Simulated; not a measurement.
# K2OsCl6, PBE: a self-consistent calculation at fixed positions

Program: an electronic-structure code (development build), plane waves with its own PAW datasets. The cell is strained, with displaced atoms. It was generated, and needn't be a real material.

## Input

Lengths are in Å, energies in eV and positions fractional. Keys for the starting density, mixing and convergence are left out.

```yaml
crystal:
  lattice:
    - [-0.011472, 4.961304, 4.868828]
    - [4.938311, 0.01289, 4.844465]
    - [4.920188, 4.918818, 0.031013]
  atoms:
    - { symbol: K, position: [0.245679, 0.239556, 0.251847] }
    - { symbol: K, position: [0.741204, 0.733677, 0.764402] }
    - { symbol: Os, position: [0.001662, 0.007398, 0.003116] }
    - { symbol: Cl, position: [0.752975, 0.256312, 0.2396] }
    - { symbol: Cl, position: [0.252151, 0.763625, 0.235906] }
    - { symbol: Cl, position: [0.24811, 0.763385, 0.757696] }
    - { symbol: Cl, position: [0.748198, 0.237708, 0.75972] }
    - { symbol: Cl, position: [0.234307, 0.242811, 0.75338] }
    - { symbol: Cl, position: [0.746912, 0.757357, 0.259302] }
kpoints:
  mp_grid: { grid: [3, 3, 3], shift: [0.5, 0.5, 0.0] }
magnetization:
  spin_polarized: false
scf:
  occupations: { method: fermi_dirac }
  lower_state_search: "off"
hamiltonian:
  pseudopotentials: { kind: paw }
  xc: pbe
basis:
  ecutwfc: 420
```

## Result

- Free energy: -20947.2302 eV per cell, -2327.4700 eV per atom (its zero depends on the PAW datasets)
- Energy extrapolated to zero smearing: -20947.0837 eV per cell
- Valence electrons: 76
- k-points at the start of the run: 14
- Spin: not polarised

Electrons near each atom are the smooth valence density's integral over a sphere (radii in Å: K 1.40, Os 1.40, Cl 1.28). The spheres may overlap, only waves up to 11 Å⁻¹ are summed, and the values aren't ionic charges.

| Atom | Electrons |
|---|---|
| K 1 | 7.79 |
| K 2 | 7.79 |
| Os 3 | 14.71 |
| Cl 4 | 6.21 |
| Cl 5 | 6.22 |
| Cl 6 | 6.21 |
| Cl 7 | 6.19 |
| Cl 8 | 6.28 |
| Cl 9 | 6.20 |

Long-wave Fourier components of the smooth valence density, as the integral over the cell of the density times exp(-iG·r), in electrons:

| h k l | d, Å | Re | Im |
|---|---|---|---|
| 1 0 0 | 5.691 | 13.6 | -0.07 |
| 1 1 1 | 5.674 | 14.9 | -0.98 |
| 0 1 0 | 5.653 | 14.7 | -0.63 |
| 0 0 1 | 5.626 | 15.1 | -0.27 |
| 0 1 1 | 4.935 | 9.65 | -1.05 |
| 1 0 1 | 4.933 | 9.64 | -0.12 |
| 1 1 0 | 4.841 | 9.66 | -3.83 |
| 1 -1 0 | 3.499 | 13.1 | -0.15 |
| 1 1 2 | 3.478 | 13.0 | -0.69 |
| 2 1 1 | 3.475 | 13.0 | -0.80 |
| 1 2 1 | 3.458 | 12.9 | 1.41 |
| 1 0 -1 | 3.453 | 12.9 | 0.28 |
| 0 1 -1 | 3.436 | 12.9 | 0.48 |
| 2 0 1 | 2.984 | 8.95 | -0.32 |

This state isn't known to be the ground state.
